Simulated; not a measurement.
# AuCrS2, a composed functional: a self-consistent calculation at fixed positions

Program: an electronic-structure code (development build), plane waves with its own PAW datasets. The cell is strained, with displaced atoms. It was generated, and needn't be a real material.

## Input

Lengths are in Å, energies in eV and positions fractional. Keys for the starting density, mixing and convergence are left out.

```yaml
crystal:
  lattice:
    - [1.729202, 2.864604, 0.015944]
    - [-1.763919, 2.884648, 0.065504]
    - [-1.854166, 1.064838, 7.286027]
  atoms:
    - { symbol: Au, position: [0.827343, 0.352101, 0.500633] }
    - { symbol: Cr, position: [0.33573, 0.343646, 0.996718], spin: 3.0 }
    - { symbol: S, position: [0.937588, 0.11341, 0.818464] }
    - { symbol: S, position: [0.729642, 0.542908, 0.181705] }
kpoints:
  mp_grid: { grid: [6, 6, 3], shift: [0, 0, 0] }
magnetization:
  spin_polarized: true
scf:
  occupations: { method: fermi_dirac }
hamiltonian:
  pseudopotentials: { kind: paw }
  xc:
    exchange: pbe
    correlation: pbe
    exx: { coeff: 0.448, omega: 0.159 }
basis:
  ecutwfc: 420
```

## Result

- Free energy: -18340.2461 eV per cell, -4585.0615 eV per atom (its zero depends on the PAW datasets)
- Energy extrapolated to zero smearing: -18340.2461 eV per cell
- Valence electrons: 45
- k-points at the start of the run: 56
- Spin: collinear
- Total spin moment of the cell: about 3.0 μB

Electrons near each atom are the smooth valence density's integral over a sphere (radii in Å: Au 1.40, Cr 1.40, S 1.32). The spheres may overlap, only waves up to 11 Å⁻¹ are summed, and the values aren't ionic charges. The spin moments are the program's own, from other spheres that don't overlap.

| Atom | Electrons | Spin moment, μB |
|---|---|---|
| Au 1 | 17.93 | -0.01 |
| Cr 2 | 13.52 | 2.79 |
| S 3 | 5.66 | -0.07 |
| S 4 | 5.62 | -0.07 |

Long-wave Fourier components of the smooth valence density, as its integral over the cell times exp(-iG·r), in electrons:

| h k l | d, Å | Re | Im |
|---|---|---|---|
| 0 0 1 | 7.243 | -0.17 | 0.33 |
| 0 0 2 | 3.622 | 19.4 | 0.31 |
| 0 1 1 | 2.987 | 3.99 | 5.16 |
| 1 0 0 | 2.938 | 2.68 | 5.76 |
| 1 0 -1 | 2.872 | -10.5 | -18.6 |
| 0 1 0 | 2.863 | -12.2 | -17.4 |
| 1 1 0 | 2.839 | 2.84 | -5.04 |
| 1 1 1 | 2.797 | -9.28 | 18.9 |
| 0 1 2 | 2.669 | -9.04 | -12.4 |
| 1 0 1 | 2.595 | -7.19 | -13.2 |
| 1 1 -1 | 2.512 | -5.87 | 13.5 |
| 1 0 -2 | 2.463 | -1.67 | -1.10 |
| 1 1 2 | 2.428 | -1.42 | 1.22 |
| 0 1 -1 | 2.425 | -0.44 | -1.75 |

This state isn't known to be the ground state.
